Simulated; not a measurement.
# Se2B2Hf2Si, a composed functional: a self-consistent calculation at fixed positions

Program: an electronic-structure code (development build), plane waves with its own PAW datasets. The cell is a crystal's, with a point defect. It was generated, and needn't be a real material.

## Input

Lengths are in Å, energies in eV and positions fractional. Keys for the starting density, mixing and convergence are left out.

```yaml
crystal:
  lattice:
    - [3.626572, 0.00121, -0.014314]
    - [0.00121, 3.659193, -0.001642]
    - [-0.031809, -0.003649, 8.133615]
  atoms:
    - { symbol: Se, position: [0.991574, 0.493495, 0.619205] }
    - { symbol: Se, position: [0.497383, 0.075052, 0.349943] }
    - { symbol: B, position: [0.006395, 0.942145, 0.013833] }
    - { symbol: B, position: [0.519799, 0.492847, 0.016394] }
    - { symbol: Hf, position: [0.013487, 0.480174, 0.28598] }
    - { symbol: Hf, position: [0.556707, 0.020168, 0.736874] }
    - { symbol: Si, position: [0.066438, 0.433719, 0.877643] }
kpoints:
  mp_grid: { grid: [5, 5, 3], shift: [0.0, 0.0, 0.0] }
magnetization:
  spin_polarized: false
scf:
  occupations: { method: fermi_dirac }
  lower_state_search: "off"
hamiltonian:
  pseudopotentials: { kind: paw }
  xc: { exchange: r2scan, correlation: pbe }
total_charge: 1
basis:
  ecutwfc: 500
```

## Result

- Free energy: -43384.2015 eV per cell, -6197.7431 eV per atom (its zero depends on the PAW datasets)
- Energy extrapolated to zero smearing: -43384.1561 eV per cell
- Valence electrons: 93
- k-points at the start of the run: 38
- Spin: not polarised

Electrons near each atom are the smooth valence density's integral over a sphere (radii in Å: Se 1.40, B 1.15, Hf 1.40, Si 1.40). The spheres may overlap, only waves up to 11 Å⁻¹ are summed, and the values aren't ionic charges.

| Atom | Electrons |
|---|---|
| Se 1 | 15.56 |
| Se 2 | 15.46 |
| B 3 | 2.47 |
| B 4 | 2.50 |
| Hf 5 | 23.93 |
| Hf 6 | 23.98 |
| Si 7 | 4.24 |

Long-wave Fourier components of the smooth valence density, as its integral over the cell times exp(-iG·r), in electrons:

| h k l | d, Å | Re | Im |
|---|---|---|---|
| 0 0 1 | 8.133 | -19.4 | 0.37 |
| 0 0 2 | 4.067 | -37.6 | 6.25 |
| 0 1 0 | 3.659 | -2.82 | -11.2 |
| 1 0 0 | 3.627 | 2.52 | 5.06 |
| 0 1 -1 | 3.338 | 7.41 | -14.8 |
| 0 1 1 | 3.336 | 0.60 | 23.3 |
| 1 0 -1 | 3.322 | 4.74 | 16.1 |
| 1 0 1 | 3.303 | -11.6 | -17.7 |
| 0 1 -2 | 2.721 | -10.1 | -2.91 |
| 0 1 2 | 2.719 | 0.02 | 14.1 |
| 1 0 -2 | 2.717 | 1.74 | 5.40 |
| 0 0 3 | 2.711 | 31.5 | 1.67 |
| 1 0 2 | 2.696 | 6.93 | -13.8 |
| 1 1 0 | 2.577 | -46.4 | 10.3 |

This state isn't known to be the ground state.
